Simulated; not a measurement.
# B4Tl10Si2, PBE: a self-consistent calculation at fixed positions

Program: an electronic-structure code (development build), plane waves with its own PAW datasets. The cell is a known structure type with other elements put in, then strained and with its atoms displaced. It was generated, and needn't be a real material.

## Input

Lengths are in Å, energies in eV and positions fractional. Keys for the starting density, mixing and convergence are left out.

```yaml
crystal:
  lattice:
    - [-0.007599, 7.371945, 0.195883]
    - [7.2582, -0.007599, 0.231071]
    - [3.410735, 3.500281, -6.64278]
  atoms:
    - { symbol: B, position: [0.868067, 0.37525, 0.009598] }
    - { symbol: B, position: [0.347975, 0.135791, 0.017075] }
    - { symbol: B, position: [0.124195, 0.601552, 0.015342] }
    - { symbol: B, position: [0.643922, 0.92867, 0.99105] }
    - { symbol: Tl, position: [0.009783, 0.988062, 0.991872] }
    - { symbol: Tl, position: [0.53219, 0.516476, 0.979506] }
    - { symbol: Tl, position: [0.804346, 0.291199, 0.700635] }
    - { symbol: Tl, position: [0.279459, 0.472886, 0.748283] }
    - { symbol: Tl, position: [0.480487, 0.936444, 0.744766] }
    - { symbol: Tl, position: [0.997435, 0.81311, 0.707432] }
    - { symbol: Tl, position: [0.705905, 0.487664, 0.299382] }
    - { symbol: Tl, position: [0.198836, 0.686238, 0.30282] }
    - { symbol: Tl, position: [0.048437, 0.201221, 0.259308] }
    - { symbol: Tl, position: [0.527761, 0.990269, 0.310301] }
    - { symbol: Si, position: [0.257242, 0.236892, 0.497345] }
    - { symbol: Si, position: [0.733804, 0.723883, 0.503617] }
kpoints:
  mp_grid: { grid: [3, 3, 3], shift: [0.0, 0.0, 0.5] }
magnetization:
  spin_polarized: false
scf:
  occupations: { method: fermi_dirac }
  lower_state_search: "off"
hamiltonian:
  pseudopotentials: { kind: paw }
  xc: pbe
basis:
  ecutwfc: 420
```

## Result

- Free energy: -116321.5644 eV per cell, -7270.0978 eV per atom (its zero depends on the PAW datasets)
- Energy extrapolated to zero smearing: -116321.4342 eV per cell
- Valence electrons: 150
- k-points at the start of the run: 14
- Spin: not polarised

Electrons near each atom are the smooth valence density's integral over a sphere (radii in Å: B 1.15, Tl 1.40, Si 1.40). The spheres may overlap, only waves up to 11 Å⁻¹ are summed, and the values aren't ionic charges.

| Atom | Electrons |
|---|---|
| B 1 | 2.19 |
| B 2 | 2.19 |
| B 3 | 2.23 |
| B 4 | 2.20 |
| Tl 5 | 11.27 |
| Tl 6 | 11.27 |
| Tl 7 | 11.25 |
| Tl 8 | 11.28 |
| Tl 9 | 11.27 |
| Tl 10 | 11.25 |
| Tl 11 | 11.26 |
| Tl 12 | 11.22 |
| Tl 13 | 11.30 |
| Tl 14 | 11.26 |
| Si 15 | 2.85 |
| Si 16 | 2.91 |

Long-wave Fourier components of the smooth valence density, as its integral over the cell times exp(-iG·r), in electrons:

| h k l | d, Å | Re | Im |
|---|---|---|---|
| 0 0 1 | 6.839 | 7.58 | 2.54 |
| 1 0 0 | 6.633 | 2.13 | -1.37 |
| 0 1 0 | 6.578 | -0.34 | 2.28 |
| 1 0 1 | 6.345 | 0.78 | -2.54 |
| 0 1 1 | 6.243 | -3.19 | -0.24 |
| 1 -1 0 | 5.177 | -3.59 | 2.75 |
| 1 1 1 | 5.154 | -2.91 | 2.48 |
| 1 1 0 | 4.289 | 14.1 | -5.40 |
| 1 -1 1 | 4.143 | 15.3 | 2.57 |
| 1 -1 -1 | 4.112 | 19.6 | 0.49 |
| 0 1 -1 | 3.974 | 3.25 | -1.84 |
| 1 0 -1 | 3.972 | 0.39 | -0.92 |
| 1 1 2 | 3.962 | 10.3 | -1.91 |
| 1 0 2 | 3.787 | 1.81 | -6.32 |

This state isn't known to be the ground state.
